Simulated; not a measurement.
# SiCSnNH5, a composed functional: a self-consistent calculation at fixed positions

Program: an electronic-structure code (development build), plane waves with its own PAW datasets. The system is an isolated atom, molecule or cluster in a periodic box.

## Input

Lengths are in Å, energies in eV and positions fractional. Keys for the starting density, mixing and convergence are left out.

```yaml
crystal:
  lattice:
    - [11.818618, 0.0, 0.0]
    - [0.0, 13.331834, 0.0]
    - [0.0, 0.0, 13.265184]
  atoms:
    - { symbol: Si, position: [0.362749595, 0.612108893, 0.578302837], spin: 1.0 }
    - { symbol: C, position: [0.46129891, 0.527669562, 0.542183529] }
    - { symbol: Sn, position: [0.441125255, 0.444985849, 0.400844379] }
    - { symbol: "N", position: [0.600466642, 0.406643016, 0.339680839], spin: 1.0 }
    - { symbol: H, position: [0.385568987, 0.664043946, 0.673114582] }
    - { symbol: H, position: [0.543333823, 0.521541616, 0.584674432] }
    - { symbol: H, position: [0.367228734, 0.335956054, 0.425585382] }
    - { symbol: H, position: [0.356064857, 0.514270123, 0.326885418] }
    - { symbol: H, position: [0.643935143, 0.376545886, 0.398585186] }
kpoints:
  mp_grid: { grid: [1, 1, 1], shift: [0, 0, 0] }
magnetization:
  spin_polarized: true
scf:
  occupations: { method: gaussian, width: 0.04 }
hamiltonian:
  pseudopotentials: { kind: paw }
  xc:
    exchange: pbe
    correlation: pbe
    exx: [{ coeff: 0.38, omega: 0.512 }, { coeff: 0.138 }]
basis:
  ecutwfc: 420
```

## Result

- Free energy: -7373.9515 eV per cell, -819.3279 eV per atom (its zero depends on the PAW datasets)
- Valence electrons: 32
- k-points at the start of the run: 1
- Spin: collinear
- Total spin moment of the cell: about 2.0 μB

Electrons near each atom are the smooth valence density's integral over a sphere (radii in Å: Si 1.40, C 1.06, Sn 1.40, N 1.02, H 0.66). The spheres may overlap, only waves up to 11 Å⁻¹ are summed, and the values aren't ionic charges. The spin moments are the program's own, from other spheres that don't overlap.

| Atom | Electrons | Spin moment, μB |
|---|---|---|
| Si 1 | 3.77 | 0.07 |
| C 2 | 4.05 | -0.01 |
| Sn 3 | 12.54 | 0.00 |
| N 4 | 4.79 | 0.24 |
| H 5 | 0.72 | 0.07 |
| H 6 | 0.81 | 0.02 |
| H 7 | 0.66 | 0.01 |
| H 8 | 0.68 | 0.00 |
| H 9 | 0.97 | -0.01 |

Long-wave Fourier components of the smooth valence density, as its integral over the cell times exp(-iG·r), in electrons:

| h k l | d, Å | Re | Im |
|---|---|---|---|
| 0 1 0 | 13.332 | -27.1 | -4.73 |
| 0 0 1 | 13.265 | -23.9 | -9.88 |
| 1 0 0 | 11.819 | -26.1 | -6.71 |
| 0 1 1 | 9.403 | 12.9 | 12.1 |
| 0 1 -1 | 9.403 | 28.0 | -5.83 |
| 1 1 0 | 8.844 | 24.7 | 9.85 |
| 1 -1 0 | 8.844 | 20.3 | 1.20 |
| 1 0 1 | 8.824 | 20.9 | 14.3 |
| 1 0 -1 | 8.824 | 18.7 | -2.41 |
| 1 1 1 | 7.358 | -12.7 | -14.7 |
| 1 1 -1 | 7.358 | -23.9 | -0.96 |
| 1 -1 1 | 7.358 | -22.3 | -10.2 |
| 1 -1 -1 | 7.358 | -9.90 | 6.19 |
| 0 2 0 | 6.666 | 16.1 | 8.36 |

This state isn't known to be the ground state.
